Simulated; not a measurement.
# Nd2Cu2As2S4, PBE: a self-consistent calculation at fixed positions

Program: an electronic-structure code (development build), plane waves with its own PAW datasets. The cell is disordered. It was generated, and needn't be a real material.

## Input

Lengths are in Å, energies in eV and positions fractional. Keys for the starting density, mixing and convergence are left out.

```yaml
crystal:
  lattice:
    - [6.8319, -1.211591, -0.676693]
    - [0.577671, 5.693617, 0.466579]
    - [-1.47453, 0.487047, 5.578126]
  atoms:
    - { symbol: Nd, position: [0.280028, 0.884687, 0.535169] }
    - { symbol: Nd, position: [0.718598, 0.707308, 0.084434] }
    - { symbol: Cu, position: [0.045815, 0.088289, 0.981347] }
    - { symbol: Cu, position: [0.590285, 0.172543, 0.224063] }
    - { symbol: As, position: [0.672954, 0.197348, 0.704354] }
    - { symbol: As, position: [0.374656, 0.373198, 0.774742] }
    - { symbol: S, position: [0.010379, 0.266582, 0.542023] }
    - { symbol: S, position: [0.104447, 0.452527, 0.204774] }
    - { symbol: S, position: [0.467542, 0.497516, 0.395937] }
    - { symbol: S, position: [0.287996, 0.762443, 0.052139] }
kpoints:
  mp_grid: { grid: [3, 3, 4], shift: [0.0, 0.5, 0.0] }
magnetization:
  spin_polarized: false
scf:
  occupations: { method: fermi_dirac }
  lower_state_search: "off"
hamiltonian:
  pseudopotentials: { kind: paw }
  xc: pbe
basis:
  ecutwfc: 420
```

## Result

- Free energy: -41230.8729 eV per cell, -4123.0873 eV per atom (its zero depends on the PAW datasets)
- Energy extrapolated to zero smearing: -41230.2108 eV per cell
- Valence electrons: 120
- k-points at the start of the run: 19
- Spin: not polarised

Electrons near each atom are the smooth valence density's integral over a sphere (radii in Å: Nd 1.40, Cu 1.40, As 1.40, S 1.32). The spheres may overlap, only waves up to 11 Å⁻¹ are summed, and the values aren't ionic charges.

| Atom | Electrons |
|---|---|
| Nd 1 | 11.54 |
| Nd 2 | 11.51 |
| Cu 3 | 18.38 |
| Cu 4 | 18.29 |
| As 5 | 14.08 |
| As 6 | 14.12 |
| S 7 | 5.27 |
| S 8 | 5.39 |
| S 9 | 5.47 |
| S 10 | 5.40 |

Long-wave Fourier components of the smooth valence density, as its integral over the cell times exp(-iG·r), in electrons:

| h k l | d, Å | Re | Im |
|---|---|---|---|
| 1 0 0 | 6.506 | -15.4 | -2.40 |
| 0 1 0 | 5.685 | 14.0 | -30.3 |
| 0 0 1 | 5.371 | 14.8 | -0.29 |
| 1 0 -1 | 5.117 | 2.99 | 3.88 |
| 1 -1 0 | 4.359 | 0.94 | -3.33 |
| 1 1 0 | 4.207 | 20.1 | 9.88 |
| 0 1 1 | 4.149 | 16.9 | -2.27 |
| 1 -1 -1 | 4.093 | 29.1 | -5.87 |
| 0 1 -1 | 3.698 | -2.41 | 1.59 |
| 1 0 1 | 3.572 | 22.0 | 7.36 |
| 1 1 -1 | 3.567 | -1.31 | -15.4 |
| 2 0 -1 | 3.352 | 27.3 | -1.88 |
| 2 0 0 | 3.253 | 3.60 | -20.8 |
| 1 1 1 | 3.105 | -0.61 | 5.94 |

This state isn't known to be the ground state.
